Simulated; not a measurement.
# Zr4Si2, r2SCAN: a self-consistent calculation at fixed positions

Program: an electronic-structure code (development build), plane waves with its own PAW datasets. The cell is disordered. It was generated, and needn't be a real material.

## Input

Lengths are in Å, energies in eV and positions fractional. Keys for the starting density, mixing and convergence are left out.

```yaml
crystal:
  lattice:
    - [4.668587, 0.581122, -0.426375]
    - [-0.026776, 6.152615, 0.520962]
    - [0.382896, 1.145133, 4.26995]
  atoms:
    - { symbol: Zr, position: [0.833621, 0.214112, 0.581494] }
    - { symbol: Zr, position: [0.521473, 0.811679, 0.921647] }
    - { symbol: Zr, position: [0.348665, 0.183014, 0.194343] }
    - { symbol: Zr, position: [0.294255, 0.546517, 0.553314] }
    - { symbol: Si, position: [0.859392, 0.440567, 0.973481] }
    - { symbol: Si, position: [0.009721, 0.896664, 0.114347] }
kpoints:
  mp_grid: { grid: [4, 3, 4], shift: [0.5, 0.5, 0.5] }
magnetization:
  spin_polarized: false
scf:
  occupations: { method: fermi_dirac }
  lower_state_search: "off"
hamiltonian:
  pseudopotentials: { kind: paw }
  xc: r2scan
basis:
  ecutwfc: 500
```

## Result

- Free energy: -18057.2849 eV per cell, -3009.5475 eV per atom (its zero depends on the PAW datasets)
- Energy extrapolated to zero smearing: -18057.1811 eV per cell
- Valence electrons: 56
- k-points at the start of the run: 24
- Spin: not polarised

Electrons near each atom are the smooth valence density's integral over a sphere (radii in Å: Zr 1.40, Si 1.40). The spheres may overlap, only waves up to 11 Å⁻¹ are summed, and the values aren't ionic charges.

| Atom | Electrons |
|---|---|
| Zr 1 | 10.30 |
| Zr 2 | 10.28 |
| Zr 3 | 10.20 |
| Zr 4 | 10.16 |
| Si 5 | 3.65 |
| Si 6 | 3.58 |

Long-wave Fourier components of the smooth valence density, as its integral over the cell times exp(-iG·r), in electrons:

| h k l | d, Å | Re | Im |
|---|---|---|---|
| 0 1 0 | 5.778 | 0.15 | -5.88 |
| 1 0 0 | 4.695 | -7.74 | -5.06 |
| 0 0 1 | 4.176 | -1.01 | 1.82 |
| 0 1 1 | 4.104 | 2.52 | 4.22 |
| 1 1 0 | 3.850 | 1.02 | -1.72 |
| 1 -1 0 | 3.467 | -3.55 | 10.5 |
| 1 1 1 | 3.200 | -9.44 | -0.95 |
| 1 0 -1 | 3.132 | 0.10 | 0.11 |
| 1 0 1 | 3.108 | -12.1 | 1.57 |
| 1 -1 -1 | 2.990 | 15.0 | -0.52 |
| 0 1 -1 | 2.946 | 11.2 | 9.39 |
| 0 2 0 | 2.889 | -7.26 | -4.07 |
| 0 2 1 | 2.871 | -6.75 | 9.05 |
| 1 2 0 | 2.587 | -1.98 | -5.87 |

This state isn't known to be the ground state.
